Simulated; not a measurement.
# Nb5Ni4Ga4, r2SCAN: a self-consistent calculation at fixed positions

Program: an electronic-structure code (development build), plane waves with its own PAW datasets. The cell is a known structure type with other elements put in, then strained and with its atoms displaced. It was generated, and needn't be a real material.

## Input

Lengths are in Å, energies in eV and positions fractional. Keys for the starting density, mixing and convergence are left out.

```yaml
crystal:
  lattice:
    - [0.050437, 0.003259, 3.505395]
    - [4.827327, -4.570663, 1.819164]
    - [5.154365, 4.948138, -1.677048]
  atoms:
    - { symbol: Nb, position: [0.458706, 0.014437, 0.996201] }
    - { symbol: Nb, position: [0.151033, 0.047902, 0.336076] }
    - { symbol: Nb, position: [0.19171, 0.674813, 0.062488] }
    - { symbol: Nb, position: [0.889402, 0.895056, 0.656223] }
    - { symbol: Nb, position: [0.792563, 0.319159, 0.926984] }
    - { symbol: Ni, position: [0.388587, 0.679497, 0.474019] }
    - { symbol: Ni, position: [0.113725, 0.512779, 0.694298] }
    - { symbol: Ni, position: [0.580714, 0.325853, 0.512979] }
    - { symbol: Ni, position: [0.948113, 0.461795, 0.333571] }
    - { symbol: Ga, position: [0.207378, 0.228384, 0.672245] }
    - { symbol: Ga, position: [0.423181, 0.304094, 0.202754] }
    - { symbol: Ga, position: [0.741525, 0.79825, 0.338784] }
    - { symbol: Ga, position: [0.569871, 0.668158, 0.824739] }
kpoints:
  mp_grid: { grid: [6, 3, 3], shift: [0.5, 0.5, 0.5] }
magnetization:
  spin_polarized: false
scf:
  occupations: { method: gaussian, width: 0.1012 }
  lower_state_search: "off"
hamiltonian:
  pseudopotentials: { kind: paw }
  xc: r2scan
basis:
  ecutwfc: 500
```

## Result

- Free energy: -61358.2538 eV per cell, -4719.8657 eV per atom (its zero depends on the PAW datasets)
- Energy extrapolated to zero smearing: -61358.2328 eV per cell
- Valence electrons: 189
- k-points at the start of the run: 27
- Spin: not polarised

Electrons near each atom are the smooth valence density's integral over a sphere (radii in Å: Nb 1.40, Ni 1.38, Ga 1.40). The spheres may overlap, only waves up to 11 Å⁻¹ are summed, and the values aren't ionic charges.

| Atom | Electrons |
|---|---|
| Nb 1 | 11.70 |
| Nb 2 | 11.68 |
| Nb 3 | 11.50 |
| Nb 4 | 11.58 |
| Nb 5 | 11.71 |
| Ni 6 | 18.58 |
| Ni 7 | 18.79 |
| Ni 8 | 18.51 |
| Ni 9 | 18.40 |
| Ga 10 | 13.61 |
| Ga 11 | 13.19 |
| Ga 12 | 13.55 |
| Ga 13 | 13.30 |

Long-wave Fourier components of the smooth valence density, as its integral over the cell times exp(-iG·r), in electrons:

| h k l | d, Å | Re | Im |
|---|---|---|---|
| 0 0 1 | 7.155 | -31.2 | 0.18 |
| 0 1 0 | 6.622 | -31.9 | -1.36 |
| 0 1 1 | 4.978 | 13.0 | -5.86 |
| 0 1 -1 | 4.750 | 15.2 | 4.91 |
| 0 0 2 | 3.578 | -2.29 | 9.62 |
| 1 1 0 | 3.336 | -8.67 | 2.71 |
| 0 2 0 | 3.311 | -13.9 | 7.00 |
| 1 0 0 | 3.288 | -6.71 | -10.1 |
| 1 1 -1 | 3.288 | -3.19 | -5.33 |
| 1 0 -1 | 3.276 | -7.09 | -1.51 |
| 0 1 2 | 3.211 | -7.62 | 0.40 |
| 0 1 -2 | 3.088 | 20.6 | 6.62 |
| 0 2 1 | 3.060 | 15.6 | -9.70 |
| 0 2 -1 | 2.953 | -5.92 | -10.3 |

This state isn't known to be the ground state.
